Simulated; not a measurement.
# Te4Y4F4, PBE: a self-consistent calculation at fixed positions

Program: an electronic-structure code (development build), plane waves with its own PAW datasets. The cell is a known structure type with other elements put in, then strained and with its atoms displaced. It was generated, and needn't be a real material.

## Input

Lengths are in Å, energies in eV and positions fractional. Keys for the starting density, mixing and convergence are left out.

```yaml
crystal:
  lattice:
    - [9.952148, 0.044376, -0.083769]
    - [0.028268, 6.606673, 0.00143]
    - [-0.034481, 0.000924, 4.140415]
  atoms:
    - { symbol: Te, position: [0.421165, 0.25031, 0.257433] }
    - { symbol: Te, position: [0.572645, 0.74699, 0.743895] }
    - { symbol: Te, position: [0.910092, 0.247032, 0.268088] }
    - { symbol: Te, position: [0.07218, 0.735184, 0.760419] }
    - { symbol: "Y", position: [0.172788, 0.011087, 0.231402] }
    - { symbol: "Y", position: [0.839293, 0.954102, 0.746217] }
    - { symbol: "Y", position: [0.651088, 0.472654, 0.262703] }
    - { symbol: "Y", position: [0.345417, 0.537854, 0.764455] }
    - { symbol: F, position: [0.452245, 0.094122, 0.735864] }
    - { symbol: F, position: [0.520238, 0.873082, 0.241076] }
    - { symbol: F, position: [0.960261, 0.420665, 0.759092] }
    - { symbol: F, position: [0.046874, 0.580902, 0.225106] }
kpoints:
  mp_grid: { grid: [2, 3, 4], shift: [0.5, 0.0, 0.0] }
magnetization:
  spin_polarized: false
scf:
  occupations: { method: fermi_dirac }
  lower_state_search: "off"
hamiltonian:
  pseudopotentials: { kind: paw }
  xc: pbe
basis:
  ecutwfc: 420
```

## Result

- Free energy: -46547.6950 eV per cell, -3878.9746 eV per atom (its zero depends on the PAW datasets)
- Energy extrapolated to zero smearing: -46547.6574 eV per cell
- Valence electrons: 136
- k-points at the start of the run: 12
- Spin: not polarised

Electrons near each atom are the smooth valence density's integral over a sphere (radii in Å: Te 1.40, Y 1.40, F 0.96). The spheres may overlap, only waves up to 11 Å⁻¹ are summed, and the values aren't ionic charges.

| Atom | Electrons |
|---|---|
| Te 1 | 14.36 |
| Te 2 | 14.40 |
| Te 3 | 14.24 |
| Te 4 | 14.33 |
| Y 5 | 8.90 |
| Y 6 | 9.00 |
| Y 7 | 9.04 |
| Y 8 | 9.05 |
| F 9 | 6.70 |
| F 10 | 6.71 |
| F 11 | 6.70 |
| F 12 | 6.71 |

Long-wave Fourier components of the smooth valence density, as its integral over the cell times exp(-iG·r), in electrons:

| h k l | d, Å | Re | Im |
|---|---|---|---|
| 1 0 0 | 9.951 | -2.14 | -0.98 |
| 0 1 0 | 6.606 | -2.88 | 3.53 |
| 1 1 0 | 5.526 | -2.48 | -0.75 |
| 1 -1 0 | 5.482 | -4.65 | -0.76 |
| 2 0 0 | 4.975 | 38.0 | 4.13 |
| 0 0 1 | 4.140 | 0.27 | 0.22 |
| 2 1 0 | 3.991 | 36.3 | 7.33 |
| 2 -1 0 | 3.958 | -43.5 | 0.42 |
| 1 0 -1 | 3.845 | 2.72 | -4.10 |
| 1 0 1 | 3.800 | 1.42 | -1.25 |
| 0 1 1 | 3.509 | -35.2 | 2.15 |
| 0 1 -1 | 3.507 | 33.5 | 3.67 |
| 1 1 -1 | 3.328 | 15.3 | 4.82 |
| 1 -1 -1 | 3.319 | 12.7 | -1.28 |

This state isn't known to be the ground state.
